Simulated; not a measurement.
# FeF6Rb2Na, PBE: a self-consistent calculation at fixed positions

Program: an electronic-structure code (development build), plane waves with its own PAW datasets. The cell is strained, with displaced atoms. It was generated, and needn't be a real material.

## Input

Lengths are in Å, energies in eV and positions fractional. Keys for the starting density, mixing and convergence are left out.

```yaml
crystal:
  lattice:
    - [0.012344, 4.095185, 4.098593]
    - [4.103484, 0.006218, 4.10472]
    - [4.099849, 4.097677, 0.009853]
  atoms:
    - { symbol: Fe, position: [0.997694, 0.003287, 0.006784], spin: 4.0 }
    - { symbol: F, position: [0.772282, 0.226227, 0.224301] }
    - { symbol: F, position: [0.232327, 0.774058, 0.221357] }
    - { symbol: F, position: [0.22883, 0.762553, 0.769829] }
    - { symbol: F, position: [0.768966, 0.2186, 0.779188] }
    - { symbol: F, position: [0.230995, 0.226549, 0.769233] }
    - { symbol: F, position: [0.774945, 0.76902, 0.226573] }
    - { symbol: Rb, position: [0.25027, 0.258541, 0.235049] }
    - { symbol: Rb, position: [0.737974, 0.754484, 0.757671] }
    - { symbol: Na, position: [0.498414, 0.501052, 0.494819] }
kpoints:
  mp_grid: { grid: [4, 4, 4], shift: [0.5, 0.5, 0.5] }
magnetization:
  spin_polarized: true
scf:
  occupations: { method: fermi_dirac }
hamiltonian:
  pseudopotentials: { kind: paw }
  xc: pbe
basis:
  ecutwfc: 420
```

## Result

- Free energy: -17360.4400 eV per cell, -1736.0440 eV per atom (its zero depends on the PAW datasets)
- Energy extrapolated to zero smearing: -17360.4388 eV per cell
- Valence electrons: 85
- k-points at the start of the run: 32
- Spin: collinear
- Total spin moment of the cell: about 5.0 μB

Electrons near each atom are the smooth valence density's integral over a sphere (radii in Å: Fe 1.40, F 0.96, Rb 1.40, Na 1.40). The spheres may overlap, only waves up to 11 Å⁻¹ are summed, and the values aren't ionic charges. The spin moments are the program's own, from other spheres that don't overlap.

| Atom | Electrons | Spin moment, μB |
|---|---|---|
| Fe 1 | 16.91 | 3.77 |
| F 2 | 6.77 | 0.13 |
| F 3 | 6.77 | 0.12 |
| F 4 | 6.74 | 0.10 |
| F 5 | 6.75 | 0.11 |
| F 6 | 6.75 | 0.12 |
| F 7 | 6.75 | 0.11 |
| Rb 8 | 7.50 | 0.00 |
| Rb 9 | 7.50 | 0.00 |
| Na 10 | 8.56 | 0.01 |

Long-wave Fourier components of the smooth valence density, as its integral over the cell times exp(-iG·r), in electrons:

| h k l | d, Å | Re | Im |
|---|---|---|---|
| 1 1 1 | 4.740 | 10.3 | -0.76 |
| 0 1 0 | 4.730 | 10.9 | -0.06 |
| 0 0 1 | 4.724 | 12.4 | -0.70 |
| 1 0 0 | 4.721 | 10.2 | 0.03 |
| 1 1 0 | 4.097 | 21.6 | 0.68 |
| 0 1 1 | 4.096 | 21.6 | -0.45 |
| 1 0 1 | 4.093 | 21.8 | -0.54 |
| 1 2 1 | 2.902 | 15.4 | -1.44 |
| 1 1 2 | 2.898 | 15.5 | -0.87 |
| 2 1 1 | 2.897 | 15.3 | 0.85 |
| 0 1 -1 | 2.894 | 15.7 | -0.60 |
| 1 -1 0 | 2.892 | 15.4 | 1.45 |
| 1 0 -1 | 2.891 | 15.4 | 1.13 |
| 1 2 2 | 2.474 | 3.26 | -1.78 |

This state isn't known to be the ground state.
